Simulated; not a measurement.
# Au4Sn4Ga, PBE with spin-orbit coupling: a self-consistent calculation at fixed positions

Program: an electronic-structure code (development build), plane waves with its own PAW datasets. The cell is a crystal's, with a point defect. It was generated, and needn't be a real material.

## Input

Lengths are in Å, energies in eV and positions fractional. Keys for the starting density, mixing and convergence are left out.

```yaml
crystal:
  lattice:
    - [6.498706, 3.809386, -0.036967]
    - [-2.154094, 3.788356, 0.011]
    - [-0.030641, -0.001463, 5.582763]
  atoms:
    - { symbol: Au, position: [0.014462, 0.011353, 0.979365] }
    - { symbol: Au, position: [0.497185, 0.47709, 0.014979] }
    - { symbol: Au, position: [0.013089, 0.012384, 0.495749] }
    - { symbol: Au, position: [0.508398, 0.521158, 0.500698] }
    - { symbol: Sn, position: [0.173108, 0.485356, 0.26425] }
    - { symbol: Sn, position: [0.663856, 0.996145, 0.247633] }
    - { symbol: Sn, position: [0.306359, 0.00697, 0.769965] }
    - { symbol: Sn, position: [0.841518, 0.471602, 0.783009] }
    - { symbol: Ga, position: [0.162769, 0.450095, 0.804272] }
kpoints:
  mp_grid: { grid: [3, 4, 3], shift: [0.5, 0.5, 0.5] }
magnetization:
  noncollinear: true
  spin_orbit: true
scf:
  occupations: { method: fermi_dirac }
hamiltonian:
  pseudopotentials: { kind: paw_fr }
  xc: pbe
basis:
  ecutwfc: 420
```

## Result

- Free energy: -80631.7363 eV per cell, -8959.0818 eV per atom (its zero depends on the PAW datasets)
- Energy extrapolated to zero smearing: -80631.6736 eV per cell
- Valence electrons: 145
- k-points at the start of the run: 18
- Spin: spinor wavefunctions, with every site's spin moment under 0.01 μB

Electrons near each atom are the smooth valence density's integral over a sphere (radii in Å: Au 1.40, Sn 1.40, Ga 1.40). The spheres may overlap, only waves up to 11 Å⁻¹ are summed, and the values aren't ionic charges.

| Atom | Electrons |
|---|---|
| Au 1 | 18.22 |
| Au 2 | 17.97 |
| Au 3 | 18.01 |
| Au 4 | 17.90 |
| Sn 5 | 12.38 |
| Sn 6 | 12.21 |
| Sn 7 | 12.68 |
| Sn 8 | 12.39 |
| Ga 9 | 12.87 |

Long-wave Fourier components of the smooth valence density, as its integral over the cell times exp(-iG·r), in electrons:

| h k l | d, Å | Re | Im |
|---|---|---|---|
| 1 0 0 | 7.532 | 7.99 | -14.3 |
| 0 0 1 | 5.582 | 6.54 | 10.7 |
| 1 0 -1 | 4.506 | -7.72 | -13.5 |
| 1 0 1 | 4.464 | 11.7 | 8.01 |
| 0 1 0 | 4.357 | -9.80 | -8.71 |
| 1 1 0 | 3.794 | 29.0 | 0.24 |
| 2 0 0 | 3.766 | 28.9 | -16.1 |
| 1 -1 0 | 3.750 | 34.6 | 9.95 |
| 0 1 1 | 3.444 | 1.22 | -10.8 |
| 0 1 -1 | 3.426 | -6.98 | 1.16 |
| 1 1 -1 | 3.138 | -27.4 | 7.05 |
| 1 1 1 | 3.137 | 21.0 | -0.78 |
| 2 0 -1 | 3.136 | 16.5 | 6.39 |
| 1 -1 -1 | 3.127 | -22.6 | 0.21 |

This state isn't known to be the ground state.
